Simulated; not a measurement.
# Ca2In4P4Sb, r2SCAN with spin-orbit coupling: a self-consistent calculation at fixed positions

Program: an electronic-structure code (development build), plane waves with its own PAW datasets. The cell is a crystal's, with a point defect. It was generated, and needn't be a real material.

## Input

Lengths are in Å, energies in eV and positions fractional. Keys for the starting density, mixing and convergence are left out.

```yaml
crystal:
  lattice:
    - [2.043998, 3.537369, -0.028662]
    - [-2.026307, 3.527155, -0.03479]
    - [0.026524, -0.158559, 17.541766]
  atoms:
    - { symbol: Ca, position: [0.989541, 0.035287, 0.504241] }
    - { symbol: Ca, position: [0.944484, 0.026788, 0.002518] }
    - { symbol: In, position: [0.71206, 0.629188, 0.31497] }
    - { symbol: In, position: [0.339078, 0.323178, 0.834051] }
    - { symbol: In, position: [0.637402, 0.664358, 0.17662] }
    - { symbol: In, position: [0.312955, 0.292458, 0.657636] }
    - { symbol: P, position: [0.392572, 0.276732, 0.393893] }
    - { symbol: P, position: [0.697541, 0.577268, 0.897007] }
    - { symbol: P, position: [0.381471, 0.345661, 0.099411] }
    - { symbol: P, position: [0.670604, 0.63658, 0.594185] }
    - { symbol: Sb, position: [0.335051, 0.826989, 0.72427] }
kpoints:
  mp_grid: { grid: [5, 5, 1], shift: [0.0, 0.0, 0.0] }
magnetization:
  noncollinear: true
  spin_orbit: true
scf:
  occupations: { method: fermi_dirac, width: 0.06 }
hamiltonian:
  pseudopotentials: { kind: paw_fr }
  xc: r2scan
basis:
  ecutwfc: 500
```

## Result

- Free energy: -35574.5537 eV per cell, -3234.0503 eV per atom (its zero depends on the PAW datasets)
- Energy extrapolated to zero smearing: -35574.5332 eV per cell
- Valence electrons: 107
- k-points at the start of the run: 13
- Spin: spinor wavefunctions, with every site's spin moment under 0.01 μB

Electrons near each atom are the smooth valence density's integral over a sphere (radii in Å: Ca 1.40, In 1.40, P 1.39, Sb 1.40). The spheres may overlap, only waves up to 11 Å⁻¹ are summed, and the values aren't ionic charges.

| Atom | Electrons |
|---|---|
| Ca 1 | 8.50 |
| Ca 2 | 8.50 |
| In 3 | 11.53 |
| In 4 | 11.62 |
| In 5 | 11.59 |
| In 6 | 12.13 |
| P 7 | 4.45 |
| P 8 | 4.66 |
| P 9 | 4.59 |
| P 10 | 4.80 |
| Sb 11 | 13.77 |

Long-wave Fourier components of the smooth valence density, as its integral over the cell times exp(-iG·r), in electrons:

| h k l | d, Å | Re | Im |
|---|---|---|---|
| 0 0 1 | 17.540 | -2.36 | 13.0 |
| 0 0 2 | 8.770 | -15.8 | -6.27 |
| 0 0 3 | 5.846 | 5.24 | -3.20 |
| 0 0 4 | 4.385 | -1.70 | 3.10 |
| 1 0 0 | 3.534 | -14.1 | -4.97 |
| 1 1 0 | 3.532 | -3.72 | -11.4 |
| 0 1 0 | 3.519 | -4.95 | 2.56 |
| 0 0 5 | 3.508 | -6.56 | 1.76 |
| 1 1 -1 | 3.474 | 12.6 | 1.03 |
| 1 0 -1 | 3.469 | -31.4 | 6.94 |
| 1 0 1 | 3.461 | 28.7 | -0.24 |
| 0 1 -1 | 3.458 | -14.7 | -7.71 |
| 1 1 1 | 3.450 | -8.16 | 6.46 |
| 0 1 1 | 3.442 | 10.3 | 7.63 |

This state isn't known to be the ground state.
